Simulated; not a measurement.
# SH2, RPBE: a self-consistent calculation at fixed positions

Program: an electronic-structure code (development build), plane waves with its own PAW datasets. The system is an isolated atom, molecule or cluster in a periodic box.

## Input

Lengths are in Å, energies in eV and positions fractional. Keys for the starting density, mixing and convergence are left out.

```yaml
crystal:
  lattice:
    - [10.741327, 0.0, 0.0]
    - [0.0, 11.641713, 0.0]
    - [0.0, 0.0, 10.492593]
  atoms:
    - { symbol: S, position: [0.541735244, 0.531887317, 0.53087179] }
    - { symbol: H, position: [0.516038139, 0.422821917, 0.488321474] }
    - { symbol: H, position: [0.458264756, 0.577178083, 0.46912821] }
kpoints:
  mp_grid: { grid: [1, 1, 1], shift: [0.0, 0.0, 0.0] }
magnetization:
  spin_polarized: false
scf:
  occupations: { method: fermi_dirac }
  lower_state_search: "off"
hamiltonian:
  pseudopotentials: { kind: paw }
  xc: rpbe
basis:
  ecutwfc: 420
```

## Result

- Free energy: -937.7431 eV per cell, -312.5810 eV per atom (its zero depends on the PAW datasets)
- Energy extrapolated to zero smearing: -937.7431 eV per cell
- Valence electrons: 8
- k-points at the start of the run: 1
- Spin: not polarised

Electrons near each atom are the smooth valence density's integral over a sphere (radii in Å: S 1.32, H 0.66). The spheres may overlap, only waves up to 11 Å⁻¹ are summed, and the values aren't ionic charges.

| Atom | Electrons |
|---|---|
| S 1 | 5.72 |
| H 2 | 0.73 |
| H 3 | 0.89 |

Long-wave Fourier components of the smooth valence density, as its integral over the cell times exp(-iG·r), in electrons:

| h k l | d, Å | Re | Im |
|---|---|---|---|
| 0 1 0 | 11.642 | -7.32 | 1.17 |
| 1 0 0 | 10.741 | -7.28 | 1.37 |
| 0 0 1 | 10.493 | -7.35 | 0.88 |
| 1 1 0 | 7.894 | 6.49 | -2.31 |
| 1 -1 0 | 7.894 | 6.83 | -0.24 |
| 0 1 1 | 7.794 | 6.56 | -1.89 |
| 0 1 -1 | 7.794 | 6.87 | -0.22 |
| 1 0 1 | 7.506 | 6.45 | -2.04 |
| 1 0 -1 | 7.506 | 6.93 | -0.45 |
| 1 1 1 | 6.308 | -5.61 | 2.79 |
| 1 1 -1 | 6.308 | -6.33 | 1.41 |
| 1 -1 1 | 6.308 | -6.19 | 1.04 |
| 1 -1 -1 | 6.308 | -6.35 | -0.59 |
| 0 2 0 | 5.821 | 5.55 | -1.95 |

This state isn't known to be the ground state.
